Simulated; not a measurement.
# MnF3K, HSE06: a self-consistent calculation at fixed positions

Program: an electronic-structure code (development build), plane waves with its own PAW datasets. The cell matches entry 2102560 of the Crystallography Open Database, at 0.971 times its volume per atom.

## Input

Lengths are in Å, energies in eV and positions fractional. Keys for the starting density, mixing and convergence are left out.

```yaml
crystal:
  lattice:
    - [4.144523, 0.0, 0.0]
    - [0.0, 4.144523, 0.0]
    - [0.0, 0.0, 4.144523]
  atoms:
    - { symbol: Mn, position: [0.5, 0.5, 0.5] }
    - { symbol: F, position: [0.0, 0.5, 0.5] }
    - { symbol: F, position: [0.5, 0.0, 0.5] }
    - { symbol: F, position: [0.5, 0.5, 0.0] }
    - { symbol: K, position: [0.0, 0.0, 0.0] }
kpoints:
  mp_grid: { grid: [3, 3, 3], shift: [0, 0, 0] }
magnetization:
  spin_polarized: false
scf:
  occupations: { method: gaussian, width: 0.0536 }
hamiltonian:
  pseudopotentials: { kind: paw }
  xc: hse06
basis:
  ecutwfc: 420
```

## Result

The hybrid ran on the mesh above. Its free energy and density were then corrected to a 4×4×4 mesh, by adding the change that a PBE run showed between the two meshes.

- Free energy: -7862.1359 eV per cell, -1572.4272 eV per atom (its zero depends on the PAW datasets)
- Valence electrons: 45
- k-points at the start of the run: 4
- Spin: not polarised

Electrons near each atom are the smooth valence density's integral over a sphere (radii in Å: Mn 1.40, F 0.96, K 1.40). The spheres may overlap, only waves up to 11 Å⁻¹ are summed, and the values aren't ionic charges.

| Atom | Electrons |
|---|---|
| Mn 1 | 14.39 |
| F 2 | 6.74 |
| F 3 | 6.74 |
| F 4 | 6.74 |
| K 5 | 7.83 |

Long-wave Fourier components of the smooth valence density, as its integral over the cell times exp(-iG·r), in electrons:

| h k l | d, Å | Re | Im |
|---|---|---|---|
| 0 0 1 | 4.144 | -11.9 | 0.00 |
| 0 1 0 | 4.144 | -11.9 | 0.00 |
| 1 0 0 | 4.144 | -11.9 | 0.00 |
| 0 1 1 | 2.931 | 9.67 | 0.00 |
| 0 1 -1 | 2.931 | 9.67 | 0.00 |
| 1 0 1 | 2.931 | 9.67 | 0.00 |
| 1 0 -1 | 2.931 | 9.67 | 0.00 |
| 1 1 0 | 2.931 | 9.67 | 0.00 |
| 1 -1 0 | 2.931 | 9.67 | 0.00 |
| 1 1 1 | 2.393 | 9.28 | 0.00 |
| 1 1 -1 | 2.393 | 9.28 | 0.00 |
| 1 -1 1 | 2.393 | 9.28 | 0.00 |
| 1 -1 -1 | 2.393 | 9.28 | 0.00 |
| 0 0 2 | 2.072 | 23.4 | 0.00 |

This state isn't known to be the ground state.
